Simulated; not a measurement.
# K2Sc2S4, r2SCAN: a self-consistent calculation at fixed positions

Program: an electronic-structure code (development build), plane waves with its own PAW datasets. The cell is a slab in vacuum. It was generated, and needn't be a real material.

## Input

Lengths are in Å, energies in eV and positions fractional. Keys for the starting density, mixing and convergence are left out.

```yaml
crystal:
  lattice:
    - [3.782386, 0.0, 0.0]
    - [-1.949394, 3.326566, 0.0]
    - [0.0, 0.0, 29.58409269]
  atoms:
    - { symbol: K, position: [0.911181, 0.02474, 0.28731657] }
    - { symbol: K, position: [0.561086, 0.338086, 0.53358466] }
    - { symbol: Sc, position: [0.256763, 0.723255, 0.40248355] }
    - { symbol: Sc, position: [0.821637, 0.990313, 0.65432188] }
    - { symbol: S, position: [0.891626, 0.93542, 0.46303046] }
    - { symbol: S, position: [0.546972, 0.267322, 0.71268343] }
    - { symbol: S, position: [0.719479, 0.338539, 0.34930983] }
    - { symbol: S, position: [0.24556, 0.736053, 0.60596613] }
kpoints:
  mp_grid: { grid: [6, 5, 1], shift: [0.0, 0.0, 0.0] }
magnetization:
  spin_polarized: false
scf:
  occupations: { method: cold, width: 0.1059 }
  lower_state_search: "off"
hamiltonian:
  pseudopotentials: { kind: paw }
  xc: r2scan
efield:
  axis: 3
  dipole_correction: true
basis:
  ecutwfc: 500
```

## Result

- Free energy: -11001.0320 eV per cell, -1375.1290 eV per atom (its zero depends on the PAW datasets)
- Energy extrapolated to zero smearing: -11001.0326 eV per cell
- Valence electrons: 64
- k-points at the start of the run: 16
- Spin: not polarised

Electrons near each atom are the smooth valence density's integral over a sphere (radii in Å: K 1.40, Sc 1.40, S 1.32). The spheres may overlap, only waves up to 11 Å⁻¹ are summed, and the values aren't ionic charges.

| Atom | Electrons |
|---|---|
| K 1 | 7.97 |
| K 2 | 7.90 |
| Sc 3 | 9.39 |
| Sc 4 | 9.44 |
| S 5 | 5.30 |
| S 6 | 5.11 |
| S 7 | 5.50 |
| S 8 | 5.46 |

Long-wave Fourier components of the smooth valence density, as its integral over the cell times exp(-iG·r), in electrons:

| h k l | d, Å | Re | Im |
|---|---|---|---|
| 0 0 1 | 29.584 | -41.2 | -0.78 |
| 0 0 2 | 14.792 | -0.49 | 0.31 |
| 0 0 3 | 9.861 | 18.2 | -0.72 |
| 0 0 4 | 7.396 | -7.43 | 3.28 |
| 0 0 5 | 5.917 | -4.34 | -4.70 |
| 0 0 6 | 4.931 | 2.15 | 0.71 |
| 0 0 7 | 4.226 | 2.72 | 7.44 |
| 0 0 8 | 3.698 | 0.37 | -12.6 |
| 0 1 0 | 3.327 | 8.76 | 0.18 |
| 1 -1 0 | 3.313 | -1.32 | 1.28 |
| 0 1 1 | 3.306 | -0.10 | -1.75 |
| 0 1 -1 | 3.306 | -5.58 | -2.83 |
| 1 -1 1 | 3.292 | 4.50 | 2.34 |
| 1 -1 -1 | 3.292 | 0.94 | -0.30 |

This state isn't known to be the ground state.
